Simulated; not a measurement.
# O4I2Na2Ba2, HSE06: a self-consistent calculation at fixed positions

Program: an electronic-structure code (development build), plane waves with its own PAW datasets. The cell is a known structure type with other elements put in, then strained and with its atoms displaced. It was generated, and needn't be a real material.

## Input

Lengths are in Å, energies in eV and positions fractional. Keys for the starting density, mixing and convergence are left out.

```yaml
crystal:
  lattice:
    - [5.817066, -0.127304, 0.027628]
    - [3.056082, -7.172767, -0.079766]
    - [-0.026586, -0.077696, -6.018086]
  atoms:
    - { symbol: O, position: [0.26832, 0.005541, 0.018148] }
    - { symbol: O, position: [0.735425, 0.011001, 0.505389] }
    - { symbol: O, position: [0.780922, 0.01582, 0.006241] }
    - { symbol: O, position: [0.250361, 0.992027, 0.51885] }
    - { symbol: I, position: [0.758251, 0.488743, 0.761109] }
    - { symbol: I, position: [0.233263, 0.509476, 0.239257] }
    - { symbol: Na, position: [0.082912, 0.85359, 0.758892] }
    - { symbol: Na, position: [0.910429, 0.125365, 0.231863] }
    - { symbol: Ba, position: [0.384441, 0.214005, 0.754787] }
    - { symbol: Ba, position: [0.608022, 0.786967, 0.249921] }
kpoints:
  mp_grid: { grid: [2, 2, 2], shift: [0, 0, 0] }
magnetization:
  spin_polarized: false
scf:
  occupations: { method: fermi_dirac, width: 0.0459 }
hamiltonian:
  pseudopotentials: { kind: paw }
  xc: hse06
basis:
  ecutwfc: 420
```

## Result

The hybrid ran on the mesh above. Its free energy and density were then corrected to a 4×3×3 mesh, by adding the change that a PBE run showed between the two meshes.

- Free energy: -32183.9229 eV per cell, -3218.3923 eV per atom (its zero depends on the PAW datasets)
- Valence electrons: 96
- k-points at the start of the run: 8
- Spin: not polarised

Electrons near each atom are the smooth valence density's integral over a sphere (radii in Å: O 0.95, I 1.40, Na 1.40, Ba 1.40). The spheres may overlap, only waves up to 11 Å⁻¹ are summed, and the values aren't ionic charges.

| Atom | Electrons |
|---|---|
| O 1 | 5.44 |
| O 2 | 5.40 |
| O 3 | 5.44 |
| O 4 | 5.39 |
| I 5 | 15.11 |
| I 6 | 15.11 |
| Na 7 | 8.36 |
| Na 8 | 8.67 |
| Ba 9 | 7.41 |
| Ba 10 | 7.40 |

Long-wave Fourier components of the smooth valence density, as its integral over the cell times exp(-iG·r), in electrons:

| h k l | d, Å | Re | Im |
|---|---|---|---|
| 0 1 0 | 7.102 | 7.22 | -0.38 |
| 0 0 1 | 6.016 | 3.63 | 0.03 |
| 1 1 0 | 5.463 | 4.58 | 0.92 |
| 1 0 0 | 5.301 | 5.41 | 0.02 |
| 0 1 1 | 4.652 | 1.18 | -1.86 |
| 0 1 -1 | 4.532 | -2.78 | -0.33 |
| 1 1 1 | 4.046 | 16.0 | 0.22 |
| 1 1 -1 | 4.043 | -12.6 | -0.49 |
| 1 0 -1 | 4.015 | 12.5 | 0.46 |
| 1 0 1 | 3.941 | -8.47 | -0.21 |
| 1 2 0 | 3.751 | 10.2 | 0.62 |
| 1 -1 0 | 3.596 | 2.50 | -0.12 |
| 0 2 0 | 3.551 | 32.4 | -1.46 |
| 1 2 1 | 3.204 | -40.0 | -3.21 |

This state isn't known to be the ground state.
